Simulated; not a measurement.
# YGe2Rh2, HSE06: a self-consistent calculation at fixed positions

Program: an electronic-structure code (development build), plane waves with its own PAW datasets. The cell is strained, with displaced atoms. It was generated, and needn't be a real material.

## Input

Lengths are in Å, energies in eV and positions fractional. Keys for the starting density, mixing and convergence are left out.

```yaml
crystal:
  lattice:
    - [0.007374, 4.200862, -0.014387]
    - [4.074611, 0.007374, -0.017635]
    - [2.062927, 2.122013, -5.199875]
  atoms:
    - { symbol: "Y", position: [0.919222, 0.975678, 0.038656], spin: 0.0 }
    - { symbol: Ge, position: [0.400097, 0.397376, 0.235039], spin: 0.0 }
    - { symbol: Ge, position: [0.600802, 0.666992, 0.729911], spin: 0.0 }
    - { symbol: Rh, position: [0.755164, 0.255619, 0.505234], spin: 1.0 }
    - { symbol: Rh, position: [0.215128, 0.775727, 0.521197], spin: 1.0 }
kpoints:
  mp_grid: { grid: [3, 3, 2], shift: [0, 0, 0] }
magnetization:
  spin_polarized: true
scf:
  occupations: { method: fermi_dirac }
hamiltonian:
  pseudopotentials: { kind: paw }
  xc: hse06
basis:
  ecutwfc: 420
```

## Result

The hybrid ran on the mesh above. Its free energy and density were then corrected to a 5×5×4 mesh, by adding the change that a PBE run showed between the two meshes.

- Free energy: -25256.9225 eV per cell, -5051.3845 eV per atom (its zero depends on the PAW datasets)
- Valence electrons: 73
- k-points at the start of the run: 10
- Spin: collinear
- Total spin moment of the cell: about 0.1 μB

Electrons near each atom are the smooth valence density's integral over a sphere (radii in Å: Y 1.40, Ge 1.40, Rh 1.40). The spheres may overlap, only waves up to 11 Å⁻¹ are summed, and the values aren't ionic charges. The spin moments are the program's own, from other spheres that don't overlap.

| Atom | Electrons | Spin moment, μB |
|---|---|---|
| Y 1 | 8.74 | 0.00 |
| Ge 2 | 13.31 | 0.00 |
| Ge 3 | 13.60 | -0.01 |
| Rh 4 | 16.59 | 0.09 |
| Rh 5 | 16.52 | 0.09 |

Long-wave Fourier components of the smooth valence density, as its integral over the cell times exp(-iG·r), in electrons:

| h k l | d, Å | Re | Im |
|---|---|---|---|
| 0 0 1 | 5.184 | -21.2 | 0.38 |
| 1 0 1 | 3.903 | -8.05 | 0.45 |
| 1 0 0 | 3.884 | -8.68 | 3.63 |
| 0 1 1 | 3.803 | -12.3 | 1.45 |
| 0 1 0 | 3.781 | -6.02 | 3.72 |
| 1 1 1 | 2.930 | 2.40 | 2.09 |
| 1 -1 0 | 2.920 | 2.61 | 1.49 |
| 1 0 2 | 2.678 | 19.5 | 3.30 |
| 1 0 -1 | 2.660 | 10.7 | 1.24 |
| 0 1 2 | 2.647 | 19.4 | -2.03 |
| 0 1 -1 | 2.624 | 16.6 | -2.45 |
| 0 0 2 | 2.592 | 4.68 | -8.99 |
| 1 1 2 | 2.563 | 20.1 | -2.44 |
| 1 -1 -1 | 2.545 | 24.0 | 7.47 |

This state isn't known to be the ground state.
